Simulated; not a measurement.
# Pd4In5AlRb, PBE: a self-consistent calculation at fixed positions

Program: an electronic-structure code (development build), plane waves with its own PAW datasets. The cell is a crystal's, with a point defect. It was generated, and needn't be a real material.

## Input

Lengths are in Å, energies in eV and positions fractional. Keys for the starting density, mixing and convergence are left out.

```yaml
crystal:
  lattice:
    - [7.593203, 0.161556, -0.003662]
    - [-3.65669, 6.364, 0.085402]
    - [-0.002033, 0.05358, 4.363314]
  atoms:
    - { symbol: Pd, position: [0.342533, 0.646324, 0.017216] }
    - { symbol: Pd, position: [0.757607, 0.201996, 0.51798] }
    - { symbol: Pd, position: [0.41803, 0.207529, 0.50076] }
    - { symbol: Pd, position: [0.776111, 0.603794, 0.464992] }
    - { symbol: In, position: [0.194663, 0.811196, 0.503653] }
    - { symbol: In, position: [0.610709, 0.794885, 0.506761] }
    - { symbol: In, position: [0.203491, 0.396485, 0.5365] }
    - { symbol: In, position: [0.52435, 0.463613, 0.976056] }
    - { symbol: Al, position: [0.916724, 0.433677, 0.008483] }
    - { symbol: In, position: [0.511015, 0.048532, 0.997733] }
    - { symbol: Rb, position: [0.002255, 0.013145, 0.003183] }
kpoints:
  mp_grid: { grid: [3, 3, 4], shift: [0.5, 0.0, 0.0] }
magnetization:
  spin_polarized: false
scf:
  occupations: { method: fermi_dirac }
  lower_state_search: "off"
hamiltonian:
  pseudopotentials: { kind: paw }
  xc: pbe
basis:
  ecutwfc: 420
```

## Result

- Free energy: -59686.7786 eV per cell, -5426.0708 eV per atom (its zero depends on the PAW datasets)
- Energy extrapolated to zero smearing: -59686.7080 eV per cell
- Valence electrons: 149
- k-points at the start of the run: 19
- Spin: not polarised

Electrons near each atom are the smooth valence density's integral over a sphere (radii in Å: Pd 1.40, In 1.40, Al 1.40, Rb 1.40). The spheres may overlap, only waves up to 11 Å⁻¹ are summed, and the values aren't ionic charges.

| Atom | Electrons |
|---|---|
| Pd 1 | 17.64 |
| Pd 2 | 17.44 |
| Pd 3 | 17.57 |
| Pd 4 | 17.52 |
| In 5 | 11.57 |
| In 6 | 11.82 |
| In 7 | 11.64 |
| In 8 | 11.81 |
| Al 9 | 1.92 |
| In 10 | 11.69 |
| Rb 11 | 7.57 |

Long-wave Fourier components of the smooth valence density, as its integral over the cell times exp(-iG·r), in electrons:

| h k l | d, Å | Re | Im |
|---|---|---|---|
| 1 0 0 | 6.664 | -34.6 | -0.04 |
| 0 1 0 | 6.439 | -10.1 | -1.36 |
| 1 -1 0 | 6.418 | -4.16 | -2.42 |
| 0 0 1 | 4.362 | -31.1 | 1.24 |
| 1 1 0 | 3.807 | 6.78 | 7.27 |
| 2 -1 0 | 3.794 | 10.0 | 3.73 |
| 1 0 1 | 3.669 | -6.71 | -18.3 |
| 1 -2 0 | 3.669 | -9.62 | -10.5 |
| 0 1 1 | 3.655 | 5.50 | 12.4 |
| 1 -1 -1 | 3.632 | 5.59 | 17.7 |
| 1 0 -1 | 3.631 | -10.4 | -16.5 |
| 1 -1 1 | 3.584 | -0.83 | 16.5 |
| 0 1 -1 | 3.570 | -5.24 | 10.2 |
| 2 0 0 | 3.332 | -13.7 | 6.62 |

This state isn't known to be the ground state.
